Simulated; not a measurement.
# In2Se2Tl, PBE: a self-consistent calculation at fixed positions

Program: an electronic-structure code (development build), plane waves with its own PAW datasets. The cell is a known structure type with other elements put in, then strained and with its atoms displaced. It was generated, and needn't be a real material.

## Input

Lengths are in Å, energies in eV and positions fractional. Keys for the starting density, mixing and convergence are left out.

```yaml
crystal:
  lattice:
    - [-0.079733, 4.142525, 0.008249]
    - [4.057327, -0.079733, -0.12885]
    - [2.212269, 2.01709, -7.189874]
  atoms:
    - { symbol: In, position: [0.669422, 0.275115, 0.560495] }
    - { symbol: In, position: [0.193578, 0.763978, 0.486981] }
    - { symbol: Se, position: [0.364022, 0.351692, 0.267505] }
    - { symbol: Se, position: [0.66463, 0.628246, 0.695886] }
    - { symbol: Tl, position: [0.019645, 0.011919, 0.974647] }
kpoints:
  mp_grid: { grid: [5, 5, 3], shift: [0.0, 0.0, 0.0] }
magnetization:
  spin_polarized: false
scf:
  occupations: { method: fermi_dirac }
  lower_state_search: "off"
hamiltonian:
  pseudopotentials: { kind: paw }
  xc: pbe
basis:
  ecutwfc: 420
```

## Result

- Free energy: -33572.0012 eV per cell, -6714.4002 eV per atom (its zero depends on the PAW datasets)
- Energy extrapolated to zero smearing: -33571.9524 eV per cell
- Valence electrons: 71
- k-points at the start of the run: 38
- Spin: not polarised

Electrons near each atom are the smooth valence density's integral over a sphere (radii in Å: In 1.40, Se 1.40, Tl 1.40). The spheres may overlap, only waves up to 11 Å⁻¹ are summed, and the values aren't ionic charges.

| Atom | Electrons |
|---|---|
| In 1 | 12.22 |
| In 2 | 11.92 |
| Se 3 | 15.05 |
| Se 4 | 15.86 |
| Tl 5 | 11.17 |

Long-wave Fourier components of the smooth valence density, as its integral over the cell times exp(-iG·r), in electrons:

| h k l | d, Å | Re | Im |
|---|---|---|---|
| 0 0 1 | 7.119 | -17.5 | 4.37 |
| 1 0 0 | 3.978 | -7.26 | -0.41 |
| 1 0 1 | 3.973 | -10.5 | -0.81 |
| 0 1 1 | 3.961 | -1.51 | -3.18 |
| 0 1 0 | 3.832 | -8.12 | -1.66 |
| 0 0 2 | 3.559 | 1.43 | -6.99 |
| 0 1 2 | 3.181 | 20.0 | 10.8 |
| 1 0 -1 | 3.123 | 31.0 | -3.60 |
| 1 0 2 | 3.116 | 32.3 | 4.87 |
| 0 1 -1 | 2.989 | 23.1 | -2.66 |
| 1 -1 0 | 2.953 | 15.4 | -11.4 |
| 1 1 1 | 2.840 | 13.5 | -0.62 |
| 1 -1 -1 | 2.774 | 10.3 | 8.75 |
| 1 -1 1 | 2.683 | 15.4 | 6.14 |

This state isn't known to be the ground state.
